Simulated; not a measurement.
# Hg2YIO4, a composed functional +U: a self-consistent calculation at fixed positions

Program: an electronic-structure code (development build), plane waves with its own PAW datasets. The cell is a known structure type with other elements put in, at an estimated volume. It was generated, and needn't be a real material.

## Input

Lengths are in Å, energies in eV and positions fractional. Keys for the starting density, mixing and convergence are left out.

```yaml
crystal:
  lattice:
    - [3.784631, 0.0, 0.0]
    - [0.0, 3.784631, 0.0]
    - [0.0, 0.0, 9.274905]
  atoms:
    - { symbol: Hg, position: [0.5, 0.5, 0.7414] }
    - { symbol: Hg, position: [0.5, 0.5, 0.2586] }
    - { symbol: "Y", position: [0.0, 0.0, 0.0] }
    - { symbol: I, position: [0.0, 0.0, 0.5] }
    - { symbol: O, position: [0.5, 0.0, 0.858] }
    - { symbol: O, position: [0.0, 0.5, 0.858] }
    - { symbol: O, position: [0.5, 0.0, 0.142] }
    - { symbol: O, position: [0.0, 0.5, 0.142] }
kpoints:
  mp_grid: { grid: [5, 5, 2], shift: [0.5, 0.5, 0.5] }
magnetization:
  spin_polarized: false
scf:
  occupations: { method: fermi_dirac, width: 0.079 }
  lower_state_search: "off"
hamiltonian:
  pseudopotentials: { kind: paw }
  xc: { exchange: slater, correlation: pbe }
  hubbard:
    projectors: all-electron-ortho-atomic
    sites:
      - { species: "Y", l: d, u_eff: 2.08 }
      - { species: O, l: p, u_eff: 2.12 }
basis:
  ecutwfc: 420
```

## Result

- Free energy: -40035.8806 eV per cell, -5004.4851 eV per atom (its zero depends on the PAW datasets)
- Energy extrapolated to zero smearing: -40035.8205 eV per cell
- Valence electrons: 92
- k-points at the start of the run: 6
- Spin: not polarised

Electrons near each atom are the smooth valence density's integral over a sphere (radii in Å: Hg 1.40, Y 1.40, I 1.40, O 0.95). The spheres may overlap, only waves up to 11 Å⁻¹ are summed, and the values aren't ionic charges.

| Atom | Electrons |
|---|---|
| Hg 1 | 18.58 |
| Hg 2 | 18.58 |
| Y 3 | 9.07 |
| I 4 | 14.91 |
| O 5 | 5.58 |
| O 6 | 5.58 |
| O 7 | 5.58 |
| O 8 | 5.58 |

Eigenvalues of the Hubbard occupation matrices (for one spin):

- Y 3 4d: 0.09 0.10 0.19 0.19 0.20
- O 5 2p: 0.75 0.83 0.90
- O 6 2p: 0.75 0.83 0.90
- O 7 2p: 0.75 0.83 0.90
- O 8 2p: 0.75 0.83 0.90

Long-wave Fourier components of the smooth valence density, as its integral over the cell times exp(-iG·r), in electrons:

| h k l | d, Å | Re | Im |
|---|---|---|---|
| 0 0 1 | 9.275 | 6.67 | 0.00 |
| 0 0 2 | 4.638 | -15.6 | 0.00 |
| 0 1 0 | 3.785 | -10.4 | 0.00 |
| 1 0 0 | 3.785 | -10.4 | 0.00 |
| 0 1 1 | 3.504 | -3.60 | 0.00 |
| 0 1 -1 | 3.504 | -3.60 | 0.00 |
| 1 0 1 | 3.504 | -3.60 | 0.00 |
| 1 0 -1 | 3.504 | -3.60 | 0.00 |
| 0 0 3 | 3.092 | -16.9 | 0.00 |
| 0 1 2 | 2.932 | 39.1 | 0.00 |
| 0 1 -2 | 2.932 | 39.1 | 0.00 |
| 1 0 2 | 2.932 | 39.1 | 0.00 |
| 1 0 -2 | 2.932 | 39.1 | 0.00 |
| 1 1 0 | 2.676 | 19.6 | 0.00 |

This state isn't known to be the ground state.
